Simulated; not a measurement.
# Si3As4Ta4, r2SCAN: a self-consistent calculation at fixed positions

Program: an electronic-structure code (development build), plane waves with its own PAW datasets. The cell is a crystal's, with a point defect. It was generated, and needn't be a real material.

## Input

Lengths are in Å, energies in eV and positions fractional. Keys for the starting density, mixing and convergence are left out.

```yaml
crystal:
  lattice:
    - [7.11603, 0.056682, -0.016071]
    - [0.028341, 3.519962, -0.105949]
    - [-0.018044, -0.237907, 7.924013]
  atoms:
    - { symbol: Si, position: [0.997242, 0.979676, 0.009892] }
    - { symbol: Si, position: [0.27447, 0.499233, 0.011523] }
    - { symbol: Si, position: [0.744571, 0.495649, 0.004698] }
    - { symbol: As, position: [0.252592, 0.94549, 0.615138] }
    - { symbol: As, position: [0.764731, 0.982628, 0.596113] }
    - { symbol: As, position: [0.998601, 0.519006, 0.398452] }
    - { symbol: As, position: [0.519517, 0.504072, 0.400798] }
    - { symbol: Ta, position: [0.236897, 0.932468, 0.261412] }
    - { symbol: Ta, position: [0.75025, 0.035629, 0.235909] }
    - { symbol: Ta, position: [0.018344, 0.487044, 0.74265] }
    - { symbol: Ta, position: [0.514362, 0.503421, 0.734617] }
kpoints:
  mp_grid: { grid: [3, 5, 3], shift: [0.5, 0.0, 0.0] }
magnetization:
  spin_polarized: false
scf:
  occupations: { method: fermi_dirac, width: 0.0482 }
  lower_state_search: "off"
hamiltonian:
  pseudopotentials: { kind: paw }
  xc: r2scan
basis:
  ecutwfc: 500
```

## Result

- Free energy: -61155.1330 eV per cell, -5559.5575 eV per atom (its zero depends on the PAW datasets)
- Energy extrapolated to zero smearing: -61155.1198 eV per cell
- Valence electrons: 124
- k-points at the start of the run: 23
- Spin: not polarised

Electrons near each atom are the smooth valence density's integral over a sphere (radii in Å: Si 1.40, As 1.40, Ta 1.40). The spheres may overlap, only waves up to 11 Å⁻¹ are summed, and the values aren't ionic charges.

| Atom | Electrons |
|---|---|
| Si 1 | 3.72 |
| Si 2 | 3.43 |
| Si 3 | 3.62 |
| As 4 | 14.37 |
| As 5 | 14.27 |
| As 6 | 14.34 |
| As 7 | 14.27 |
| Ta 8 | 11.22 |
| Ta 9 | 11.27 |
| Ta 10 | 11.19 |
| Ta 11 | 11.08 |

Long-wave Fourier components of the smooth valence density, as its integral over the cell times exp(-iG·r), in electrons:

| h k l | d, Å | Re | Im |
|---|---|---|---|
| 0 0 1 | 7.913 | -36.0 | 0.14 |
| 1 0 0 | 7.115 | 4.71 | 1.58 |
| 1 0 -1 | 5.301 | -0.56 | 0.06 |
| 1 0 1 | 5.281 | 4.24 | -1.23 |
| 0 0 2 | 3.957 | -15.2 | -3.66 |
| 2 0 0 | 3.558 | -2.05 | -4.14 |
| 0 1 0 | 3.515 | -3.10 | 7.73 |
| 1 0 -2 | 3.464 | 0.11 | 3.17 |
| 1 0 2 | 3.452 | 0.71 | 3.35 |
| 0 1 -1 | 3.286 | 1.02 | -2.28 |
| 2 0 -1 | 3.249 | -1.88 | -2.23 |
| 2 0 1 | 3.240 | -3.70 | 3.68 |
| 1 1 0 | 3.171 | 9.71 | 0.52 |
| 0 1 1 | 3.143 | 0.51 | -6.95 |

This state isn't known to be the ground state.
